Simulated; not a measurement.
# Ca4Cd2As4, r2SCAN: a self-consistent calculation at fixed positions

Program: an electronic-structure code (development build), plane waves with its own PAW datasets. The cell is strained, with displaced atoms. It was generated, and needn't be a real material.

## Input

Lengths are in Å, energies in eV and positions fractional. Keys for the starting density, mixing and convergence are left out.

```yaml
crystal:
  lattice:
    - [4.41755, -0.041406, 0.138626]
    - [2.287946, -8.359785, 0.111453]
    - [-0.229372, 0.036466, -7.245831]
  atoms:
    - { symbol: Ca, position: [0.263613, 0.377071, 0.422017] }
    - { symbol: Ca, position: [0.699011, 0.599105, 0.927697] }
    - { symbol: Ca, position: [0.450508, 0.065037, 0.763304] }
    - { symbol: Ca, position: [0.467643, 0.928824, 0.26724] }
    - { symbol: Cd, position: [0.072501, 0.798525, 0.628474] }
    - { symbol: Cd, position: [0.847913, 0.188101, 0.078487] }
    - { symbol: As, position: [0.053999, 0.874086, 0.005513] }
    - { symbol: As, position: [0.92444, 0.114895, 0.499695] }
    - { symbol: As, position: [0.31825, 0.37998, 0.038736] }
    - { symbol: As, position: [0.707046, 0.636898, 0.497532] }
kpoints:
  mp_grid: { grid: [4, 2, 3], shift: [0.5, 0.5, 0.5] }
magnetization:
  spin_polarized: false
scf:
  occupations: { method: fermi_dirac }
  lower_state_search: "off"
hamiltonian:
  pseudopotentials: { kind: paw }
  xc: r2scan
basis:
  ecutwfc: 500
```

## Result

- Free energy: -43291.4336 eV per cell, -4329.1434 eV per atom (its zero depends on the PAW datasets)
- Energy extrapolated to zero smearing: -43291.4336 eV per cell
- Valence electrons: 140
- k-points at the start of the run: 12
- Spin: not polarised

Electrons near each atom are the smooth valence density's integral over a sphere (radii in Å: Ca 1.40, Cd 1.40, As 1.40). The spheres may overlap, only waves up to 11 Å⁻¹ are summed, and the values aren't ionic charges.

| Atom | Electrons |
|---|---|
| Ca 1 | 8.38 |
| Ca 2 | 8.34 |
| Ca 3 | 8.42 |
| Ca 4 | 8.47 |
| Cd 5 | 18.79 |
| Cd 6 | 18.81 |
| As 7 | 14.17 |
| As 8 | 14.13 |
| As 9 | 14.18 |
| As 10 | 14.11 |

Long-wave Fourier components of the smooth valence density, as its integral over the cell times exp(-iG·r), in electrons:

| h k l | d, Å | Re | Im |
|---|---|---|---|
| 0 1 0 | 8.338 | 16.4 | 1.59 |
| 0 0 1 | 7.235 | 2.92 | 0.23 |
| 0 1 -1 | 5.489 | 19.3 | -20.8 |
| 0 1 1 | 5.440 | -19.5 | -15.2 |
| 1 1 0 | 4.283 | 19.7 | 6.94 |
| 1 0 0 | 4.245 | 21.4 | 4.29 |
| 0 2 0 | 4.169 | -12.6 | -1.11 |
| 1 1 -1 | 3.793 | 16.2 | 6.99 |
| 1 0 -1 | 3.758 | -6.97 | -9.74 |
| 0 2 -1 | 3.627 | -5.56 | 20.4 |
| 0 0 2 | 3.617 | 46.5 | -20.4 |
| 0 2 1 | 3.598 | 8.58 | 14.9 |
| 1 1 1 | 3.587 | 3.36 | 8.69 |
| 1 0 1 | 3.571 | -0.80 | 2.43 |

This state isn't known to be the ground state.
